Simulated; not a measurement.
# Os4O4Te2, BLYP: a self-consistent calculation at fixed positions

Program: an electronic-structure code (development build), plane waves with its own PAW datasets. The cell is a known structure type with other elements put in, at an estimated volume. It was generated, and needn't be a real material.

## Input

Lengths are in Å, energies in eV and positions fractional. Keys for the starting density, mixing and convergence are left out.

```yaml
crystal:
  lattice:
    - [2.724049, 4.194317, 3.148697]
    - [5.854236, 0.0, 0.0]
    - [-2.724049, 4.194317, -3.148697]
  atoms:
    - { symbol: Os, position: [0.0, 0.5, 0.5] }
    - { symbol: Os, position: [0.0, 0.0, 0.5] }
    - { symbol: O, position: [0.641, 0.865, 0.749] }
    - { symbol: O, position: [0.249, 0.635, 0.141] }
    - { symbol: O, position: [0.359, 0.135, 0.251] }
    - { symbol: O, position: [0.751, 0.365, 0.859] }
    - { symbol: Te, position: [0.375, 0.75, 0.875] }
    - { symbol: Te, position: [0.625, 0.25, 0.125] }
    - { symbol: Os, position: [0.5, 0.0, 0.5] }
    - { symbol: Os, position: [0.0, 0.5, 0.0] }
kpoints:
  mp_grid: { grid: [4, 4, 4], shift: [0.0, 0.5, 0.0] }
magnetization:
  spin_polarized: false
scf:
  occupations: { method: fermi_dirac }
  lower_state_search: "off"
hamiltonian:
  pseudopotentials: { kind: paw }
  xc: blyp
basis:
  ecutwfc: 420
```

## Result

- Free energy: -61895.2220 eV per cell, -6189.5222 eV per atom (its zero depends on the PAW datasets)
- Energy extrapolated to zero smearing: -61895.0645 eV per cell
- Valence electrons: 120
- k-points at the start of the run: 20
- Spin: not polarised

Electrons near each atom are the smooth valence density's integral over a sphere (radii in Å: Os 1.40, O 0.95, Te 1.40). The spheres may overlap, only waves up to 11 Å⁻¹ are summed, and the values aren't ionic charges.

| Atom | Electrons |
|---|---|
| Os 1 | 14.75 |
| Os 2 | 14.75 |
| O 3 | 5.77 |
| O 4 | 5.77 |
| O 5 | 5.77 |
| O 6 | 5.77 |
| Te 7 | 13.93 |
| Te 8 | 13.93 |
| Os 9 | 14.81 |
| Os 10 | 14.81 |

Long-wave Fourier components of the smooth valence density, as its integral over the cell times exp(-iG·r), in electrons:

| h k l | d, Å | Re | Im |
|---|---|---|---|
| 0 0 1 | 5.036 | -1.11 | 0.00 |
| 1 0 0 | 5.036 | 1.11 | 0.00 |
| 0 1 -1 | 4.794 | -10.2 | 0.00 |
| 1 1 0 | 4.794 | -10.2 | 0.00 |
| 1 0 1 | 4.194 | -15.5 | 0.00 |
| 1 0 -1 | 3.149 | -5.51 | 0.00 |
| 1 1 1 | 3.045 | 26.8 | 0.00 |
| 1 -1 1 | 3.045 | -26.8 | 0.00 |
| 0 1 -2 | 2.951 | 7.45 | 0.00 |
| 2 1 0 | 2.951 | -7.45 | 0.00 |
| 1 2 -1 | 2.921 | 5.83 | 0.00 |
| 0 1 1 | 2.698 | -32.7 | 0.00 |
| 1 -1 0 | 2.698 | -32.7 | 0.00 |
| 0 2 -1 | 2.585 | -13.4 | 0.00 |

This state isn't known to be the ground state.
